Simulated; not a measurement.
# S4Tl2Co4, PBE: a self-consistent calculation at fixed positions

Program: an electronic-structure code (development build), plane waves with its own PAW datasets. The cell is strained, with displaced atoms. It was generated, and needn't be a real material.

## Input

Lengths are in Å, energies in eV and positions fractional. Keys for the starting density, mixing and convergence are left out.

```yaml
crystal:
  lattice:
    - [-0.001127, 7.516664, -0.171511]
    - [3.761087, -0.000564, -0.020596]
    - [1.915927, 2.02738, -6.559752]
  atoms:
    - { symbol: S, position: [0.177995, 0.331129, 0.298783] }
    - { symbol: S, position: [0.650562, 0.335148, 0.29123] }
    - { symbol: S, position: [0.332996, 0.640799, 0.688554] }
    - { symbol: S, position: [0.836618, 0.631727, 0.710649] }
    - { symbol: Tl, position: [0.022598, 0.96891, 0.020876] }
    - { symbol: Tl, position: [0.505862, 0.969676, 0.983157] }
    - { symbol: Co, position: [0.396862, 0.285231, 0.500409] }
    - { symbol: Co, position: [0.870822, 0.278102, 0.47912] }
    - { symbol: Co, position: [0.129513, 0.80879, 0.483247] }
    - { symbol: Co, position: [0.616161, 0.75962, 0.505407] }
kpoints:
  mp_grid: { grid: [3, 5, 3], shift: [0.0, 0.5, 0.5] }
magnetization:
  spin_polarized: false
scf:
  occupations: { method: fermi_dirac }
  lower_state_search: "off"
hamiltonian:
  pseudopotentials: { kind: paw }
  xc: pbe
basis:
  ecutwfc: 420
```

## Result

- Free energy: -47002.9988 eV per cell, -4700.2999 eV per atom (its zero depends on the PAW datasets)
- Energy extrapolated to zero smearing: -47002.7733 eV per cell
- Valence electrons: 118
- k-points at the start of the run: 23
- Spin: not polarised

Electrons near each atom are the smooth valence density's integral over a sphere (radii in Å: S 1.32, Tl 1.40, Co 1.39). The spheres may overlap, only waves up to 11 Å⁻¹ are summed, and the values aren't ionic charges.

| Atom | Electrons |
|---|---|
| S 1 | 5.63 |
| S 2 | 5.63 |
| S 3 | 5.65 |
| S 4 | 5.34 |
| Tl 5 | 11.16 |
| Tl 6 | 11.18 |
| Co 7 | 17.33 |
| Co 8 | 16.73 |
| Co 9 | 17.06 |
| Co 10 | 17.05 |

Long-wave Fourier components of the smooth valence density, as the integral over the cell of the density times exp(-iG·r), in electrons:

| h k l | d, Å | Re | Im |
|---|---|---|---|
| 1 0 0 | 7.130 | -3.45 | -0.70 |
| 0 0 1 | 6.501 | -46.9 | -3.54 |
| 1 0 1 | 5.809 | 2.22 | -5.69 |
| 1 0 -1 | 4.187 | 3.41 | 3.02 |
| 2 0 1 | 3.653 | 3.35 | -2.64 |
| 0 1 1 | 3.623 | 6.66 | 2.19 |
| 0 1 0 | 3.602 | 8.65 | 1.99 |
| 2 0 0 | 3.565 | 13.3 | -3.22 |
| 1 0 2 | 3.392 | -3.28 | 1.20 |
| 1 1 1 | 3.347 | -5.20 | -2.68 |
| 1 -1 0 | 3.341 | 1.68 | -4.04 |
| 0 0 2 | 3.251 | 56.4 | 4.54 |
| 1 -1 -1 | 3.125 | -0.73 | 1.59 |
| 1 1 0 | 3.103 | 5.19 | -3.25 |

This state isn't known to be the ground state. Spin polarisation was switched off, and a magnetic state may lie much lower.
